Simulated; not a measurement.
# Cr2F6RhNa, r2SCAN: a self-consistent calculation at fixed positions

Program: an electronic-structure code (development build), plane waves with its own PAW datasets. The cell is a known structure type with other elements put in, at an estimated volume. It was generated, and needn't be a real material.

## Input

Lengths are in Å, energies in eV and positions fractional. Keys for the starting density, mixing and convergence are left out.

```yaml
crystal:
  lattice:
    - [0.0, 3.777482, 3.777482]
    - [3.777482, 0.0, 3.777482]
    - [3.777482, 3.777482, 0.0]
  atoms:
    - { symbol: Cr, position: [0.25, 0.25, 0.25] }
    - { symbol: Cr, position: [0.75, 0.75, 0.75] }
    - { symbol: F, position: [0.762, 0.238, 0.238] }
    - { symbol: F, position: [0.238, 0.762, 0.238] }
    - { symbol: F, position: [0.238, 0.762, 0.762] }
    - { symbol: F, position: [0.762, 0.238, 0.762] }
    - { symbol: F, position: [0.238, 0.238, 0.762] }
    - { symbol: F, position: [0.762, 0.762, 0.238] }
    - { symbol: Rh, position: [0.0, 0.0, 0.0] }
    - { symbol: Na, position: [0.5, 0.5, 0.5] }
kpoints:
  mp_grid: { grid: [4, 4, 4], shift: [0.0, 0.0, 0.0] }
magnetization:
  spin_polarized: true
  magnetic_field: -19.06
scf:
  occupations: { method: fermi_dirac }
hamiltonian:
  pseudopotentials: { kind: paw }
  xc: r2scan
basis:
  ecutwfc: 500
```

## Result

- Free energy: -19524.4155 eV per cell, -1952.4416 eV per atom (its zero depends on the PAW datasets)
- Energy extrapolated to zero smearing: -19524.3789 eV per cell
- Valence electrons: 96
- k-points at the start of the run: 8
- Spin: collinear
- Total spin moment of the cell: about -10.0 μB

Electrons near each atom are the smooth valence density's integral over a sphere (radii in Å: Cr 1.40, F 0.96, Rh 1.40, Na 1.40). The spheres may overlap, only waves up to 11 Å⁻¹ are summed, and the values aren't ionic charges. The spin moments are the program's own, from other spheres that don't overlap.

| Atom | Electrons | Spin moment, μB |
|---|---|---|
| Cr 1 | 12.81 | -4.33 |
| Cr 2 | 12.81 | -4.33 |
| F 3 | 6.87 | -0.03 |
| F 4 | 6.87 | -0.03 |
| F 5 | 6.87 | -0.03 |
| F 6 | 6.87 | -0.03 |
| F 7 | 6.87 | -0.03 |
| F 8 | 6.87 | -0.03 |
| Rh 9 | 18.82 | -0.01 |
| Na 10 | 9.58 | 0.00 |

Long-wave Fourier components of the smooth valence density, as its integral over the cell times exp(-iG·r), in electrons:

| h k l | d, Å | Re | Im |
|---|---|---|---|
| 0 0 1 | 4.362 | 8.45 | 0.00 |
| 0 1 0 | 4.362 | 8.45 | 0.00 |
| 1 0 0 | 4.362 | 8.45 | 0.00 |
| 1 1 1 | 4.362 | 8.45 | 0.00 |
| 0 1 1 | 3.777 | 10.3 | 0.00 |
| 1 0 1 | 3.777 | 10.3 | 0.00 |
| 1 1 0 | 3.777 | 10.3 | 0.00 |
| 0 1 -1 | 2.671 | 23.6 | 0.00 |
| 1 0 -1 | 2.671 | 23.6 | 0.00 |
| 1 1 2 | 2.671 | 23.6 | 0.00 |
| 1 2 1 | 2.671 | 23.6 | 0.00 |
| 1 -1 0 | 2.671 | 23.6 | 0.00 |
| 2 1 1 | 2.671 | 23.6 | 0.00 |
| 0 1 2 | 2.278 | 1.59 | 0.00 |

This state isn't known to be the ground state.
